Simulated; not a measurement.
# Cs2AgAuCl6, r2SCAN: a self-consistent calculation at fixed positions

Program: an electronic-structure code (development build), plane waves with its own PAW datasets. The cell is a slab in vacuum. It was generated, and needn't be a real material.

## Input

Lengths are in Å, energies in eV and positions fractional. Keys for the starting density, mixing and convergence are left out.

```yaml
crystal:
  lattice:
    - [7.451968, 0.0, 0.0]
    - [3.882853, 6.222812, 0.0]
    - [0.0, 0.0, 21.63514352]
  atoms:
    - { symbol: Cs, position: [0.479338, 0.445905, 0.53199104] }
    - { symbol: Cs, position: [0.794216, 0.790755, 0.3928793] }
    - { symbol: Ag, position: [0.833171, 0.752998, 0.6071207] }
    - { symbol: Au, position: [0.124479, 0.142212, 0.4657235] }
    - { symbol: Cl, position: [0.264882, 0.304829, 0.39777049] }
    - { symbol: Cl, position: [0.963708, 0.439865, 0.53416664] }
    - { symbol: Cl, position: [0.969156, 0.956153, 0.5396625] }
    - { symbol: Cl, position: [0.264667, 0.827658, 0.39323696] }
    - { symbol: Cl, position: [0.444522, 0.9604, 0.53579911] }
    - { symbol: Cl, position: [0.808717, 0.273696, 0.39956972] }
kpoints:
  mp_grid: { grid: [3, 3, 1], shift: [0.0, 0.5, 0.0] }
magnetization:
  spin_polarized: false
scf:
  occupations: { method: fermi_dirac, width: 0.0153 }
  lower_state_search: "off"
hamiltonian:
  pseudopotentials: { kind: paw }
  xc: r2scan
efield:
  axis: 3
  dipole_correction: true
  amplitude: -0.29
basis:
  ecutwfc: 500
```

## Result

- Free energy: -38650.4250 eV per cell, -3865.0425 eV per atom (its zero depends on the PAW datasets)
- Energy extrapolated to zero smearing: -38650.4208 eV per cell
- Valence electrons: 98
- k-points at the start of the run: 5
- Spin: not polarised

Electrons near each atom are the smooth valence density's integral over a sphere (radii in Å: Cs 1.40, Ag 1.40, Au 1.40, Cl 1.28). The spheres may overlap, only waves up to 11 Å⁻¹ are summed, and the values aren't ionic charges.

| Atom | Electrons |
|---|---|
| Cs 1 | 6.67 |
| Cs 2 | 6.67 |
| Ag 3 | 17.83 |
| Au 4 | 17.73 |
| Cl 5 | 6.18 |
| Cl 6 | 6.26 |
| Cl 7 | 6.17 |
| Cl 8 | 6.13 |
| Cl 9 | 6.17 |
| Cl 10 | 6.15 |

Long-wave Fourier components of the smooth valence density, as the integral over the cell of the density times exp(-iG·r), in electrons:

| h k l | d, Å | Re | Im |
|---|---|---|---|
| 0 0 1 | 21.635 | -85.4 | -3.82 |
| 0 0 2 | 10.818 | 53.4 | 4.86 |
| 0 0 3 | 7.212 | -16.7 | -2.47 |
| 1 1 0 | 6.464 | -15.9 | -9.34 |
| 1 0 0 | 6.322 | 22.8 | 2.49 |
| 0 1 0 | 6.223 | 12.2 | 2.75 |
| 1 1 1 | 6.194 | 3.46 | 2.90 |
| 1 1 -1 | 6.194 | 21.3 | 18.4 |
| 1 0 1 | 6.068 | -31.5 | 1.58 |
| 1 0 -1 | 6.068 | -8.21 | -0.87 |
| 0 1 1 | 5.980 | -24.1 | -1.83 |
| 0 1 -1 | 5.980 | 1.43 | 3.48 |
| 1 1 2 | 5.549 | 11.1 | -1.96 |
| 1 1 -2 | 5.549 | -18.7 | -25.6 |

This state isn't known to be the ground state.
